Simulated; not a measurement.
# Be5Pd, PBE: a self-consistent calculation at fixed positions

Program: an electronic-structure code (development build), plane waves with its own PAW datasets. The cell is a known structure type with other elements put in, then strained and with its atoms displaced. It was generated, and needn't be a real material.

## Input

Lengths are in Å, energies in eV and positions fractional. Keys for the starting density, mixing and convergence are left out.

```yaml
crystal:
  lattice:
    - [-0.046225, 2.961302, 2.962868]
    - [2.942885, -0.026807, 2.943449]
    - [2.934557, 2.933556, -0.018479]
  atoms:
    - { symbol: Be, position: [0.621363, 0.587411, 0.62528] }
    - { symbol: Be, position: [0.148351, 0.578579, 0.604573] }
    - { symbol: Be, position: [0.598675, 0.704265, 0.134168] }
    - { symbol: Be, position: [0.550643, 0.171897, 0.65261] }
    - { symbol: Pd, position: [0.972613, 0.966895, 0.020537] }
    - { symbol: Be, position: [0.227947, 0.276205, 0.294751] }
kpoints:
  mp_grid: { grid: [5, 5, 5], shift: [0.5, 0.0, 0.0] }
magnetization:
  spin_polarized: false
scf:
  occupations: { method: fermi_dirac }
  lower_state_search: "off"
hamiltonian:
  pseudopotentials: { kind: paw }
  xc: pbe
basis:
  ecutwfc: 420
```

## Result

- Free energy: -7436.6891 eV per cell, -1239.4482 eV per atom (its zero depends on the PAW datasets)
- Energy extrapolated to zero smearing: -7436.6769 eV per cell
- Valence electrons: 28
- k-points at the start of the run: 63
- Spin: not polarised

Electrons near each atom are the smooth valence density's integral over a sphere (radii in Å: Be 1.31, Pd 1.40). The spheres may overlap, only waves up to 11 Å⁻¹ are summed, and the values aren't ionic charges.

| Atom | Electrons |
|---|---|
| Be 1 | 2.68 |
| Be 2 | 2.73 |
| Be 3 | 2.79 |
| Be 4 | 2.71 |
| Pd 5 | 17.72 |
| Be 6 | 2.17 |

Long-wave Fourier components of the smooth valence density, as its integral over the cell times exp(-iG·r), in electrons:

| h k l | d, Å | Re | Im |
|---|---|---|---|
| 1 0 0 | 3.456 | 11.1 | 2.04 |
| 0 1 0 | 3.426 | 11.0 | 2.76 |
| 0 0 1 | 3.413 | 11.1 | -1.21 |
| 1 1 1 | 3.385 | 11.1 | 2.99 |
| 1 1 0 | 2.962 | 9.88 | 4.40 |
| 0 1 1 | 2.961 | 12.1 | 1.08 |
| 1 0 1 | 2.961 | 11.1 | 0.62 |
| 1 -1 0 | 2.113 | 8.15 | -0.20 |
| 1 0 -1 | 2.108 | 7.66 | 2.55 |
| 2 1 1 | 2.094 | 7.24 | 3.16 |
| 0 1 -1 | 2.094 | 7.55 | 2.76 |
| 1 2 1 | 2.081 | 6.98 | 3.34 |
| 1 1 2 | 2.075 | 7.77 | 0.92 |
| 1 -1 -1 | 1.801 | 5.97 | 0.48 |

This state isn't known to be the ground state.
